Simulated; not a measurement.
# N2O2H4, r2SCAN: a self-consistent calculation at fixed positions

Program: an electronic-structure code (development build), plane waves with its own PAW datasets. The system is an isolated atom, molecule or cluster in a periodic box.

## Input

Lengths are in Å, energies in eV and positions fractional. Keys for the starting density, mixing and convergence are left out.

```yaml
crystal:
  lattice:
    - [10.365946, 0.0, 0.0]
    - [0.0, 11.364499, 0.0]
    - [0.0, 0.0, 11.936328]
  atoms:
    - { symbol: "N", position: [0.529743099, 0.42441693, 0.618105341] }
    - { symbol: O, position: [0.541925329, 0.425391094, 0.506219791] }
    - { symbol: O, position: [0.537291601, 0.533197217, 0.477460818] }
    - { symbol: "N", position: [0.410872387, 0.545102628, 0.431734207] }
    - { symbol: H, position: [0.598266739, 0.36643458, 0.65112006] }
    - { symbol: H, position: [0.448472535, 0.378907404, 0.634942384] }
    - { symbol: H, position: [0.42348362, 0.512056389, 0.34887994] }
    - { symbol: H, position: [0.401733261, 0.63356542, 0.42034179] }
kpoints:
  mp_grid: { grid: [1, 1, 1], shift: [0.0, 0.0, 0.0] }
magnetization:
  spin_polarized: false
scf:
  occupations: { method: fermi_dirac }
  lower_state_search: "off"
hamiltonian:
  pseudopotentials: { kind: paw }
  xc: r2scan
basis:
  ecutwfc: 500
```

## Result

- Free energy: -1963.6008 eV per cell, -245.4501 eV per atom (its zero depends on the PAW datasets)
- Energy extrapolated to zero smearing: -1963.6008 eV per cell
- Valence electrons: 26
- k-points at the start of the run: 1
- Spin: not polarised

Electrons near each atom are the smooth valence density's integral over a sphere (radii in Å: N 1.02, O 0.95, H 0.66). The spheres may overlap, only waves up to 11 Å⁻¹ are summed, and the values aren't ionic charges.

| Atom | Electrons |
|---|---|
| N 1 | 5.66 |
| O 2 | 6.27 |
| O 3 | 6.14 |
| N 4 | 5.43 |
| H 5 | 0.93 |
| H 6 | 1.00 |
| H 7 | 0.90 |
| H 8 | 0.97 |

Long-wave Fourier components of the smooth valence density, as its integral over the cell times exp(-iG·r), in electrons:

| h k l | d, Å | Re | Im |
|---|---|---|---|
| 0 0 1 | 11.936 | -22.4 | 0.96 |
| 0 1 0 | 11.364 | -23.0 | -2.81 |
| 1 0 0 | 10.366 | -23.4 | 0.52 |
| 0 1 1 | 8.231 | 23.4 | 1.58 |
| 0 1 -1 | 8.231 | 16.4 | 2.39 |
| 1 0 1 | 7.827 | 17.9 | -1.80 |
| 1 0 -1 | 7.827 | 22.4 | 0.62 |
| 1 1 0 | 7.659 | 22.7 | 2.44 |
| 1 -1 0 | 7.659 | 18.7 | -3.20 |
| 1 1 1 | 6.446 | -20.8 | -0.87 |
| 1 1 -1 | 6.446 | -18.5 | -2.23 |
| 1 -1 1 | 6.446 | -11.2 | 3.20 |
| 1 -1 -1 | 6.446 | -21.3 | 1.86 |
| 0 0 2 | 5.968 | 14.1 | -0.09 |

This state isn't known to be the ground state.
